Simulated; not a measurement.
# TbO2, PBE: a self-consistent calculation at fixed positions

Program: an electronic-structure code (development build), plane waves with its own PAW datasets. The cell matches entry 4124781 of the Crystallography Open Database, at 1.044 times its volume per atom.

## Input

Lengths are in Å, energies in eV and positions fractional. Keys for the starting density, mixing and convergence are left out.

```yaml
crystal:
  lattice:
    - [0.0, 2.644565, 2.644565]
    - [2.644565, 0.0, 2.644565]
    - [2.644565, 2.644565, 0.0]
  atoms:
    - { symbol: Tb, position: [0.0, 0.0, 0.0] }
    - { symbol: O, position: [0.25, 0.25, 0.25] }
    - { symbol: O, position: [0.75, 0.75, 0.75] }
kpoints:
  mp_grid: { grid: [6, 6, 6], shift: [0.0, 0.0, 0.0] }
magnetization:
  spin_polarized: false
scf:
  occupations: { method: fermi_dirac }
  lower_state_search: "off"
hamiltonian:
  pseudopotentials: { kind: paw }
  xc: pbe
basis:
  ecutwfc: 420
```

## Result

- Free energy: -11076.9466 eV per cell, -3692.3155 eV per atom (its zero depends on the PAW datasets)
- Energy extrapolated to zero smearing: -11076.6779 eV per cell
- Valence electrons: 31
- k-points at the start of the run: 16
- Spin: not polarised

Electrons near each atom are the smooth valence density's integral over a sphere (radii in Å: Tb 1.40, O 0.95). The spheres may overlap, only waves up to 11 Å⁻¹ are summed, and the values aren't ionic charges.

| Atom | Electrons |
|---|---|
| Tb 1 | 17.08 |
| O 2 | 5.63 |
| O 3 | 5.63 |

Long-wave Fourier components of the smooth valence density, as its integral over the cell times exp(-iG·r), in electrons:

| h k l | d, Å | Re | Im |
|---|---|---|---|
| 0 0 1 | 3.054 | 11.8 | 0.00 |
| 0 1 0 | 3.054 | 11.8 | 0.00 |
| 1 0 0 | 3.054 | 11.8 | 0.00 |
| 1 1 1 | 3.054 | 11.8 | 0.00 |
| 0 1 1 | 2.645 | 2.19 | 0.00 |
| 1 0 1 | 2.645 | 2.19 | 0.00 |
| 1 1 0 | 2.645 | 2.19 | 0.00 |
| 1 2 1 | 1.870 | 12.3 | 0.00 |
| 2 1 1 | 1.870 | 12.3 | 0.00 |
| 0 1 -1 | 1.870 | 12.3 | 0.00 |
| 1 0 -1 | 1.870 | 12.3 | 0.00 |
| 1 1 2 | 1.870 | 12.3 | 0.00 |
| 1 -1 0 | 1.870 | 12.3 | 0.00 |
| 0 1 2 | 1.595 | 5.20 | 0.00 |

This state isn't known to be the ground state.
